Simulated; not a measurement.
# Ga2Na2Se4, PBE: a self-consistent calculation at fixed positions

Program: an electronic-structure code (development build), plane waves with its own PAW datasets. The cell is a known structure type with other elements put in, at an estimated volume. It was generated, and needn't be a real material.

## Input

Lengths are in Å, energies in eV and positions fractional. Keys for the starting density, mixing and convergence are left out.

```yaml
crystal:
  lattice:
    - [3.492805, 5.744696, 0.0]
    - [3.492805, -5.744696, 0.0]
    - [2.169856, 0.0, -5.111853]
  atoms:
    - { symbol: Ga, position: [0.9967, 0.0033, 0.75] }
    - { symbol: Ga, position: [0.0033, 0.9967, 0.25] }
    - { symbol: Na, position: [0.3547, 0.6453, 0.75] }
    - { symbol: Na, position: [0.6453, 0.3547, 0.25] }
    - { symbol: Se, position: [0.28, 0.08, 0.908] }
    - { symbol: Se, position: [0.92, 0.72, 0.592] }
    - { symbol: Se, position: [0.72, 0.92, 0.092] }
    - { symbol: Se, position: [0.08, 0.28, 0.408] }
kpoints:
  mp_grid: { grid: [3, 3, 4], shift: [0.5, 0.5, 0.0] }
magnetization:
  spin_polarized: false
scf:
  occupations: { method: fermi_dirac }
  lower_state_search: "off"
hamiltonian:
  pseudopotentials: { kind: paw }
  xc: pbe
basis:
  ecutwfc: 420
```

## Result

- Free energy: -32416.4944 eV per cell, -4052.0618 eV per atom (its zero depends on the PAW datasets)
- Energy extrapolated to zero smearing: -32416.4944 eV per cell
- Valence electrons: 108
- k-points at the start of the run: 14
- Spin: not polarised

Electrons near each atom are the smooth valence density's integral over a sphere (radii in Å: Ga 1.40, Na 1.40, Se 1.40). The spheres may overlap, only waves up to 11 Å⁻¹ are summed, and the values aren't ionic charges.

| Atom | Electrons |
|---|---|
| Ga 1 | 13.38 |
| Ga 2 | 13.38 |
| Na 3 | 8.08 |
| Na 4 | 8.08 |
| Se 5 | 15.52 |
| Se 6 | 15.52 |
| Se 7 | 15.52 |
| Se 8 | 15.52 |

Long-wave Fourier components of the smooth valence density, as its integral over the cell times exp(-iG·r), in electrons:

| h k l | d, Å | Re | Im |
|---|---|---|---|
| 1 -1 0 | 5.745 | 36.6 | 0.00 |
| 1 0 0 | 5.611 | 32.8 | 0.00 |
| 0 1 0 | 5.611 | 32.8 | 0.00 |
| 0 1 1 | 4.650 | 5.30 | 0.00 |
| 1 0 1 | 4.650 | -5.30 | 0.00 |
| 1 -1 1 | 3.819 | 11.4 | 0.00 |
| 1 -1 -1 | 3.819 | -11.4 | 0.00 |
| 2 -1 0 | 3.290 | 25.3 | 0.00 |
| 1 -2 0 | 3.290 | 25.3 | 0.00 |
| 1 0 -1 | 3.265 | -37.3 | 0.00 |
| 0 1 -1 | 3.265 | 37.3 | 0.00 |
| 1 1 0 | 3.215 | 3.46 | 0.00 |
| 1 -2 -1 | 3.059 | 18.1 | 0.00 |
| 2 -1 1 | 3.059 | -18.1 | 0.00 |

This state isn't known to be the ground state.
